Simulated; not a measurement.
# Re9Ti9, RPBE: a self-consistent calculation at fixed positions

Program: an electronic-structure code (development build), plane waves with its own PAW datasets. The cell is a slab in vacuum. It was generated, and needn't be a real material.

## Input

Lengths are in Å, energies in eV and positions fractional. Keys for the starting density, mixing and convergence are left out.

```yaml
crystal:
  lattice:
    - [3.079845, 0.0, 0.0]
    - [-0.1461, -4.365389, 0.0]
    - [0.0, 0.0, 34.78957267]
  atoms:
    - { symbol: Re, position: [0.016514, 0.766792, 0.24432608] }
    - { symbol: Re, position: [0.035462, 0.279955, 0.30887747] }
    - { symbol: Re, position: [0.051607, 0.785337, 0.37159334] }
    - { symbol: Re, position: [0.089027, 0.310038, 0.43595755] }
    - { symbol: Re, position: [0.1374, 0.826697, 0.50209394] }
    - { symbol: Re, position: [0.120911, 0.306751, 0.56348835] }
    - { symbol: Re, position: [0.162175, 0.840178, 0.62730311] }
    - { symbol: Re, position: [0.164155, 0.349319, 0.69243095] }
    - { symbol: Re, position: [0.206042, 0.865425, 0.75567392] }
    - { symbol: Ti, position: [0.511292, 0.250484, 0.24474515] }
    - { symbol: Ti, position: [0.550551, 0.769172, 0.30763796] }
    - { symbol: Ti, position: [0.55653, 0.297644, 0.37489932] }
    - { symbol: Ti, position: [0.588127, 0.815937, 0.43399165] }
    - { symbol: Ti, position: [0.630571, 0.317652, 0.5006747] }
    - { symbol: Ti, position: [0.605086, 0.812819, 0.56886919] }
    - { symbol: Ti, position: [0.632913, 0.35622, 0.62785721] }
    - { symbol: Ti, position: [0.673498, 0.8535, 0.69216089] }
    - { symbol: Ti, position: [0.724442, 0.34969, 0.75389614] }
kpoints:
  mp_grid: { grid: [6, 4, 1], shift: [0.5, 0.5, 0.0] }
magnetization:
  spin_polarized: false
scf:
  occupations: { method: fermi_dirac }
  lower_state_search: "off"
hamiltonian:
  pseudopotentials: { kind: paw }
  xc: rpbe
efield:
  axis: 3
  dipole_correction: true
  amplitude: -0.099
basis:
  ecutwfc: 420
```

## Result

- Free energy: -120466.9573 eV per cell, -6692.6087 eV per atom (its zero depends on the PAW datasets)
- Energy extrapolated to zero smearing: -120466.7274 eV per cell
- Valence electrons: 243
- k-points at the start of the run: 12
- Spin: not polarised

Electrons near each atom are the smooth valence density's integral over a sphere (radii in Å: Re 1.40, Ti 1.40). The spheres may overlap, only waves up to 11 Å⁻¹ are summed, and the values aren't ionic charges.

| Atom | Electrons |
|---|---|
| Re 1 | 13.63 |
| Re 2 | 13.75 |
| Re 3 | 13.81 |
| Re 4 | 13.82 |
| Re 5 | 13.70 |
| Re 6 | 13.80 |
| Re 7 | 13.89 |
| Re 8 | 13.82 |
| Re 9 | 13.63 |
| Ti 10 | 11.14 |
| Ti 11 | 11.39 |
| Ti 12 | 11.43 |
| Ti 13 | 11.37 |
| Ti 14 | 11.38 |
| Ti 15 | 11.50 |
| Ti 16 | 11.39 |
| Ti 17 | 11.37 |
| Ti 18 | 11.22 |

Long-wave Fourier components of the smooth valence density, as its integral over the cell times exp(-iG·r), in electrons:

| h k l | d, Å | Re | Im |
|---|---|---|---|
| 0 0 1 | 34.790 | -131 | 0.52 |
| 0 0 2 | 17.395 | -31.3 | -0.73 |
| 0 0 3 | 11.597 | 36.0 | 0.32 |
| 0 0 4 | 8.697 | 26.6 | -0.12 |
| 0 0 5 | 6.958 | -9.09 | 0.90 |
| 0 0 6 | 5.798 | -27.4 | -1.38 |
| 0 0 7 | 4.970 | 1.25 | 0.45 |
| 0 1 0 | 4.365 | 1.89 | 1.11 |
| 0 0 8 | 4.349 | 20.4 | 0.07 |
| 0 1 1 | 4.331 | 1.05 | 2.26 |
| 0 1 -1 | 4.331 | -0.52 | -0.43 |
| 0 1 2 | 4.234 | -0.44 | -3.07 |
| 0 1 -2 | 4.234 | -1.90 | -1.72 |
| 0 1 3 | 4.085 | -4.86 | 0.81 |

This state isn't known to be the ground state.
